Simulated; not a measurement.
# Ag2N2Mn6O, PBEsol: a self-consistent calculation at fixed positions

Program: an electronic-structure code (development build), plane waves with its own PAW datasets. The cell is a crystal's, with a point defect. It was generated, and needn't be a real material.

## Input

Lengths are in Å, energies in eV and positions fractional. Keys for the starting density, mixing and convergence are left out.

```yaml
crystal:
  lattice:
    - [8.234743, -0.009385, -0.044145]
    - [-0.004693, 4.16639, -0.020171]
    - [-0.022072, -0.020171, 4.09581]
  atoms:
    - { symbol: Ag, position: [0.982369, 0.00645, 0.018542] }
    - { symbol: Ag, position: [0.516178, 0.003627, 0.00742] }
    - { symbol: "N", position: [0.235236, 0.493531, 0.493704] }
    - { symbol: "N", position: [0.761742, 0.515735, 0.528658] }
    - { symbol: Mn, position: [0.005845, 0.494005, 0.491766] }
    - { symbol: Mn, position: [0.505932, 0.55381, 0.491541] }
    - { symbol: Mn, position: [0.250796, 0.991353, 0.515897] }
    - { symbol: Mn, position: [0.745154, 0.995758, 0.497226] }
    - { symbol: Mn, position: [0.24807, 0.506047, 0.967654] }
    - { symbol: Mn, position: [0.748135, 0.492533, 0.00941] }
    - { symbol: O, position: [0.535792, 0.96076, 0.451963] }
kpoints:
  mp_grid: { grid: [3, 4, 5], shift: [0.0, 0.0, 0.0] }
magnetization:
  spin_polarized: false
scf:
  occupations: { method: fermi_dirac }
  lower_state_search: "off"
hamiltonian:
  pseudopotentials: { kind: paw }
  xc: pbesol
total_charge: 2
basis:
  ecutwfc: 420
```

## Result

- Free energy: -39596.0246 eV per cell, -3599.6386 eV per atom (its zero depends on the PAW datasets)
- Energy extrapolated to zero smearing: -39595.6268 eV per cell
- Valence electrons: 142
- k-points at the start of the run: 31
- Spin: not polarised

Electrons near each atom are the smooth valence density's integral over a sphere (radii in Å: Ag 1.40, N 1.02, Mn 1.40, O 0.95). The spheres may overlap, only waves up to 11 Å⁻¹ are summed, and the values aren't ionic charges.

| Atom | Electrons |
|---|---|
| Ag 1 | 17.93 |
| Ag 2 | 18.41 |
| N 3 | 4.85 |
| N 4 | 4.82 |
| Mn 5 | 14.51 |
| Mn 6 | 14.98 |
| Mn 7 | 14.23 |
| Mn 8 | 15.06 |
| Mn 9 | 14.31 |
| Mn 10 | 14.38 |
| O 11 | 5.88 |

Long-wave Fourier components of the smooth valence density, as its integral over the cell times exp(-iG·r), in electrons:

| h k l | d, Å | Re | Im |
|---|---|---|---|
| 1 0 0 | 8.234 | -5.22 | 5.07 |
| 0 1 0 | 4.166 | 3.51 | 4.98 |
| 2 0 0 | 4.117 | 1.84 | -5.06 |
| 0 0 1 | 4.096 | -6.80 | -1.87 |
| 1 -1 0 | 3.721 | -6.61 | 9.81 |
| 1 1 0 | 3.714 | -5.67 | -1.59 |
| 1 0 -1 | 3.683 | -0.05 | 1.77 |
| 1 0 1 | 3.651 | 8.23 | 2.66 |
| 0 1 -1 | 2.935 | 6.31 | -2.64 |
| 2 -1 0 | 2.932 | 13.7 | -2.29 |
| 2 1 0 | 2.925 | 15.0 | 2.25 |
| 2 0 -1 | 2.919 | 7.17 | 10.7 |
| 0 1 1 | 2.906 | 6.55 | -9.18 |
| 2 0 1 | 2.888 | 6.05 | -3.20 |

This state isn't known to be the ground state.
